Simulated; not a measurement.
# PdPr, PBEsol +U with spin-orbit coupling: a self-consistent calculation at fixed positions

Program: an electronic-structure code (development build), plane waves with its own PAW datasets. The cell is a known structure type with other elements put in, at an estimated volume. It was generated, and needn't be a real material.

## Input

Lengths are in Å, energies in eV and positions fractional. Keys for the starting density, mixing and convergence are left out.

```yaml
crystal:
  lattice:
    - [3.26043747, 0.0, 0.0]
    - [-1.63021873, 2.82362608, 0.0]
    - [0.0, 0.0, 5.00976657]
  atoms:
    - { symbol: Pd, position: [0.3333, 0.6667, 0.5], spin: 1, spin_axis: [1.0, 0.0, 0.0] }
    - { symbol: Pr, position: [0.0, 0.0, 0.0], spin: 2, spin_axis: [1.0, 0.0, 0.0] }
kpoints:
  mp_grid: { grid: [6, 6, 4], shift: [0.0, 0.0, 0.5] }
magnetization:
  noncollinear: true
  spin_orbit: true
scf:
  occupations: { method: fermi_dirac }
hamiltonian:
  pseudopotentials: { kind: paw_fr }
  xc: pbesol
  hubbard:
    projectors: all-electron-ortho-atomic
    sites:
      - { species: Pd, l: d, u_eff: 3.6 }
      - { species: Pr, l: f, u_eff: 4.11 }
basis:
  ecutwfc: 420
```

## Result

- Free energy: -13755.1966 eV per cell, -6877.5983 eV per atom (its zero depends on the PAW datasets)
- Energy extrapolated to zero smearing: -13755.1629 eV per cell
- Valence electrons: 31
- k-points at the start of the run: 80
- Spin: spinor wavefunctions
- Total spin moment of the cell: about (1.9, -1.1, 0.0) μB

Electrons near each atom are the smooth valence density's integral over a sphere (radii in Å: Pd 1.40, Pr 1.40). The spheres may overlap, only waves up to 11 Å⁻¹ are summed, and the values aren't ionic charges. The spin moments are the program's own, under a smooth weight round each atom that overlaps its neighbours', so an atom can show some of a neighbour's spin and they needn't add up to the total.

| Atom | Electrons | Spin moment (x, y, z), μB |
|---|---|---|
| Pd 1 | 17.20 | 0.03, -0.02, 0.00 |
| Pr 2 | 10.55 | 1.55, -0.88, 0.00 |

Eigenvalues of the Hubbard occupation matrices (spin and orbital together):

- Pd 1 4d: 0.91 0.93 0.94 0.94 0.95 0.95 0.96 0.96 0.97 0.97
- Pr 2 4f: 0.00 0.00 0.01 0.01 0.01 0.01 0.01 0.01 0.01 0.01 0.01 0.02 0.99 0.99

Long-wave Fourier components of the smooth valence density, as its integral over the cell times exp(-iG·r), in electrons:

| h k l | d, Å | Re | Im |
|---|---|---|---|
| 0 0 1 | 5.010 | -6.11 | 0.00 |
| 0 1 0 | 2.824 | -0.50 | 9.62 |
| 1 0 0 | 2.824 | -0.50 | -9.62 |
| 1 -1 0 | 2.824 | -0.51 | 9.62 |
| 0 0 2 | 2.505 | 14.1 | 0.00 |
| 0 1 1 | 2.460 | 8.81 | -8.36 |
| 0 1 -1 | 2.460 | 8.81 | -8.36 |
| 1 0 1 | 2.460 | 8.81 | 8.36 |
| 1 0 -1 | 2.460 | 8.81 | 8.36 |
| 1 -1 1 | 2.460 | 8.81 | -8.36 |
| 1 -1 -1 | 2.460 | 8.81 | -8.36 |
| 0 1 2 | 1.874 | -1.37 | 5.78 |
| 0 1 -2 | 1.874 | -1.37 | 5.78 |
| 1 0 2 | 1.874 | -1.37 | -5.78 |

This state isn't known to be the ground state. An open f shell has many self-consistent states, and a run often ends in a higher one.
